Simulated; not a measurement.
# PtGdSe2Na2Cu2, PBE: a self-consistent calculation at fixed positions

Program: an electronic-structure code (development build), plane waves with its own PAW datasets. The cell is a stack of two films. It was generated, and needn't be a real material.

## Input

Lengths are in Å, energies in eV and positions fractional. Keys for the starting density, mixing and convergence are left out.

```yaml
crystal:
  lattice:
    - [3.764948, 0.002421, 0.003115]
    - [0.002884, 4.480757, 0.003754]
    - [0.008372, 0.008472, 10.116717]
  atoms:
    - { symbol: Pt, position: [0.031089, 0.936666, 0.137877] }
    - { symbol: Gd, position: [0.52, 0.36201, 0.118887] }
    - { symbol: Se, position: [0.546143, 0.0897, 0.366564] }
    - { symbol: Se, position: [0.004978, 0.634021, 0.729629] }
    - { symbol: Na, position: [0.541702, 0.043858, 0.657236] }
    - { symbol: Na, position: [0.047836, 0.557619, 0.475506] }
    - { symbol: Cu, position: [0.958421, 0.135376, 0.871193] }
    - { symbol: Cu, position: [0.581951, 0.58787, 0.887323] }
kpoints:
  mp_grid: { grid: [5, 4, 2], shift: [0.5, 0.5, 0.0] }
magnetization:
  spin_polarized: false
scf:
  occupations: { method: fermi_dirac }
  lower_state_search: "off"
hamiltonian:
  pseudopotentials: { kind: paw }
  xc: pbe
basis:
  ecutwfc: 420
```

## Result

- Free energy: -49012.3199 eV per cell, -6126.5400 eV per atom (its zero depends on the PAW datasets)
- Energy extrapolated to zero smearing: -49011.8723 eV per cell
- Valence electrons: 124
- k-points at the start of the run: 20
- Spin: not polarised

Electrons near each atom are the smooth valence density's integral over a sphere (radii in Å: Pt 1.40, Gd 1.40, Se 1.40, Na 1.40, Cu 1.40). The spheres may overlap, only waves up to 11 Å⁻¹ are summed, and the values aren't ionic charges.

| Atom | Electrons |
|---|---|
| Pt 1 | 16.89 |
| Gd 2 | 16.02 |
| Se 3 | 14.97 |
| Se 4 | 15.21 |
| Na 5 | 8.40 |
| Na 6 | 8.33 |
| Cu 7 | 18.31 |
| Cu 8 | 18.55 |

Long-wave Fourier components of the smooth valence density, as its integral over the cell times exp(-iG·r), in electrons:

| h k l | d, Å | Re | Im |
|---|---|---|---|
| 0 0 1 | 10.117 | 24.8 | 10.5 |
| 0 0 2 | 5.058 | -9.80 | 10.4 |
| 0 1 0 | 4.481 | 3.82 | -5.32 |
| 0 1 1 | 4.099 | -16.4 | -18.7 |
| 0 1 -1 | 4.094 | 7.63 | 10.7 |
| 1 0 0 | 3.765 | 2.31 | 13.9 |
| 1 0 1 | 3.530 | -5.11 | 21.5 |
| 1 0 -1 | 3.527 | 10.2 | -7.59 |
| 0 0 3 | 3.372 | -22.3 | -12.0 |
| 0 1 2 | 3.357 | -1.73 | -6.87 |
| 0 1 -2 | 3.351 | -12.5 | -1.69 |
| 1 0 2 | 3.023 | -18.7 | -5.17 |
| 1 0 -2 | 3.018 | 6.73 | 2.80 |
| 1 1 0 | 2.884 | 12.0 | 12.0 |

This state isn't known to be the ground state.
